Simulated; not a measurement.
# Se2O2Br2, PBE: a self-consistent calculation at fixed positions

Program: an electronic-structure code (development build), plane waves with its own PAW datasets. The cell is a known structure type with other elements put in, then strained and with its atoms displaced. It was generated, and needn't be a real material.

## Input

Lengths are in Å, energies in eV and positions fractional. Keys for the starting density, mixing and convergence are left out.

```yaml
crystal:
  lattice:
    - [3.741393, -0.038997, 0.007072]
    - [-0.038997, 3.690606, -0.029976]
    - [0.014632, -0.062016, 7.878203]
  atoms:
    - { symbol: Se, position: [0.944542, 0.526154, 0.15142] }
    - { symbol: Se, position: [0.510032, 0.064212, 0.842282] }
    - { symbol: O, position: [0.020859, 0.971018, 0.991353] }
    - { symbol: O, position: [0.560714, 0.55531, 0.994908] }
    - { symbol: Br, position: [0.021899, 0.510079, 0.639671] }
    - { symbol: Br, position: [0.453218, 0.973335, 0.350277] }
kpoints:
  mp_grid: { grid: [5, 5, 3], shift: [0.0, 0.0, 0.0] }
magnetization:
  spin_polarized: false
scf:
  occupations: { method: tetrahedron }
  lower_state_search: "off"
hamiltonian:
  pseudopotentials: { kind: paw }
  xc: pbe
basis:
  ecutwfc: 420
```

## Result

- Free energy: -17633.0335 eV per cell, -2938.8389 eV per atom (its zero depends on the PAW datasets)
- Valence electrons: 58
- k-points at the start of the run: 38
- Spin: not polarised

Electrons near each atom are the smooth valence density's integral over a sphere (radii in Å: Se 1.40, O 0.95, Br 1.40). The spheres may overlap, only waves up to 11 Å⁻¹ are summed, and the values aren't ionic charges.

| Atom | Electrons |
|---|---|
| Se 1 | 14.85 |
| Se 2 | 14.61 |
| O 3 | 5.47 |
| O 4 | 5.56 |
| Br 5 | 5.94 |
| Br 6 | 5.94 |

Long-wave Fourier components of the smooth valence density, as its integral over the cell times exp(-iG·r), in electrons:

| h k l | d, Å | Re | Im |
|---|---|---|---|
| 0 0 1 | 7.877 | 20.6 | 0.58 |
| 0 0 2 | 3.939 | -1.09 | 0.36 |
| 1 0 0 | 3.741 | -0.25 | 4.34 |
| 0 1 0 | 3.690 | -0.61 | 0.68 |
| 1 0 1 | 3.384 | 2.14 | -8.24 |
| 1 0 -1 | 3.374 | -2.02 | 17.5 |
| 0 1 -1 | 3.362 | -5.85 | -12.1 |
| 0 1 1 | 3.321 | 4.99 | 13.2 |
| 1 0 2 | 2.717 | 4.25 | -22.3 |
| 0 1 -2 | 2.714 | -5.28 | -19.4 |
| 1 0 -2 | 2.708 | -1.42 | 21.9 |
| 0 1 2 | 2.672 | 4.07 | 24.9 |
| 1 -1 0 | 2.655 | -14.4 | -9.54 |
| 0 0 3 | 2.626 | -7.31 | 0.27 |

This state isn't known to be the ground state.
